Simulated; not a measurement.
# LuKS2, Hartree-Fock: a self-consistent calculation at fixed positions

Program: an electronic-structure code (development build), plane waves with its own PAW datasets. The cell is strained, with displaced atoms. It was generated, and needn't be a real material.

## Input

Lengths are in Å, energies in eV and positions fractional. Keys for the starting density, mixing and convergence are left out.

```yaml
crystal:
  lattice:
    - [4.026752, -0.007155, 0.037072]
    - [-2.019573, 3.469133, 0.020405]
    - [-1.947001, 1.241775, 7.379206]
  atoms:
    - { symbol: Lu, position: [0.511081, 0.458936, 0.5223] }
    - { symbol: K, position: [0.965758, 0.036986, 0.033966] }
    - { symbol: S, position: [0.247007, 0.757227, 0.704654] }
    - { symbol: S, position: [0.675116, 0.156602, 0.3132] }
kpoints:
  mp_grid: { grid: [3, 3, 2], shift: [0, 0, 0] }
magnetization:
  spin_polarized: false
scf:
  occupations: { method: fermi_dirac }
hamiltonian:
  pseudopotentials: { kind: paw }
  xc: hf
basis:
  ecutwfc: 420
```

## Result

The hybrid ran on the mesh above. Its free energy and density were then corrected to a 5×5×3 mesh, by adding the change that a PBE run showed between the two meshes.

- Free energy: -17915.2372 eV per cell, -4478.8093 eV per atom (its zero depends on the PAW datasets)
- Valence electrons: 46
- k-points at the start of the run: 10
- Spin: not polarised

Electrons near each atom are the smooth valence density's integral over a sphere (radii in Å: Lu 1.40, K 1.40, S 1.32). The spheres may overlap, only waves up to 11 Å⁻¹ are summed, and the values aren't ionic charges.

| Atom | Electrons |
|---|---|
| Lu 1 | 22.68 |
| K 2 | 7.85 |
| S 3 | 5.54 |
| S 4 | 5.52 |

Long-wave Fourier components of the smooth valence density, as its integral over the cell times exp(-iG·r), in electrons:

| h k l | d, Å | Re | Im |
|---|---|---|---|
| 0 0 1 | 7.382 | -18.6 | 1.71 |
| 0 0 2 | 3.691 | 17.9 | -7.04 |
| 1 0 0 | 3.448 | -14.3 | 2.12 |
| 1 -1 -1 | 3.442 | -11.8 | 6.95 |
| 0 1 0 | 3.412 | -10.1 | -5.39 |
| 1 -1 0 | 3.331 | 15.6 | -3.28 |
| 0 1 1 | 3.328 | 16.6 | -1.64 |
| 1 0 -1 | 3.290 | 17.8 | 1.93 |
| 1 0 1 | 2.981 | 27.1 | -2.51 |
| 1 -1 -2 | 2.944 | 24.5 | 3.39 |
| 0 1 -1 | 2.908 | 24.3 | 7.71 |
| 0 1 2 | 2.759 | -10.9 | -2.22 |
| 1 -1 1 | 2.746 | -8.05 | 8.29 |
| 1 0 -2 | 2.699 | -8.84 | 0.59 |

This state isn't known to be the ground state.
